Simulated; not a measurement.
# In2Sb2, a composed functional: a self-consistent calculation at fixed positions

Program: an electronic-structure code (development build), plane waves with its own PAW datasets. The cell is a slab in vacuum. It was generated, and needn't be a real material.

## Input

Lengths are in Å, energies in eV and positions fractional. Keys for the starting density, mixing and convergence are left out.

```yaml
crystal:
  lattice:
    - [4.404326, 0.0, 0.0]
    - [2.160019, 3.840381, 0.0]
    - [0.0, 0.0, 19.097567]
  atoms:
    - { symbol: In, position: [0.113992, 0.135225, 0.070996] }
    - { symbol: In, position: [0.477054, 0.445488, 0.258906] }
    - { symbol: Sb, position: [0.464317, 0.460174, 0.123435] }
    - { symbol: Sb, position: [0.799333, 0.777857, 0.303251] }
kpoints:
  mp_grid: { grid: [5, 5, 1], shift: [0.5, 0.5, 0.0] }
magnetization:
  spin_polarized: false
scf:
  occupations: { method: fermi_dirac }
  lower_state_search: "off"
hamiltonian:
  pseudopotentials: { kind: paw }
  xc: { exchange: r2scan, correlation: pbe }
basis:
  ecutwfc: 500
```

## Result

- Free energy: -24219.1580 eV per cell, -6054.7895 eV per atom (its zero depends on the PAW datasets)
- Energy extrapolated to zero smearing: -24219.1416 eV per cell
- Valence electrons: 56
- k-points at the start of the run: 13
- Spin: not polarised

Electrons near each atom are the smooth valence density's integral over a sphere (radii in Å: In 1.40, Sb 1.40). The spheres may overlap, only waves up to 11 Å⁻¹ are summed, and the values aren't ionic charges.

| Atom | Electrons |
|---|---|
| In 1 | 11.47 |
| In 2 | 11.68 |
| Sb 3 | 13.30 |
| Sb 4 | 13.22 |

Long-wave Fourier components of the smooth valence density, as its integral over the cell times exp(-iG·r), in electrons:

| h k l | d, Å | Re | Im |
|---|---|---|---|
| 0 0 1 | 19.098 | 16.4 | -42.6 |
| 0 0 2 | 9.549 | -15.2 | -13.4 |
| 0 0 3 | 6.366 | 6.50 | -2.38 |
| 0 0 4 | 4.774 | -1.37 | -24.2 |
| 0 1 0 | 3.840 | -11.0 | -1.92 |
| 1 0 0 | 3.839 | -9.29 | 0.59 |
| 0 0 5 | 3.820 | -26.4 | -7.79 |
| 1 1 0 | 3.803 | 8.01 | 5.04 |
| 0 1 1 | 3.765 | -0.01 | 0.13 |
| 0 1 -1 | 3.765 | -4.21 | -22.4 |
| 1 0 1 | 3.764 | 2.19 | -0.10 |
| 1 0 -1 | 3.764 | -5.88 | -20.2 |
| 1 1 1 | 3.729 | 17.5 | -12.0 |
| 1 1 -1 | 3.729 | 1.00 | -0.79 |

This state isn't known to be the ground state.
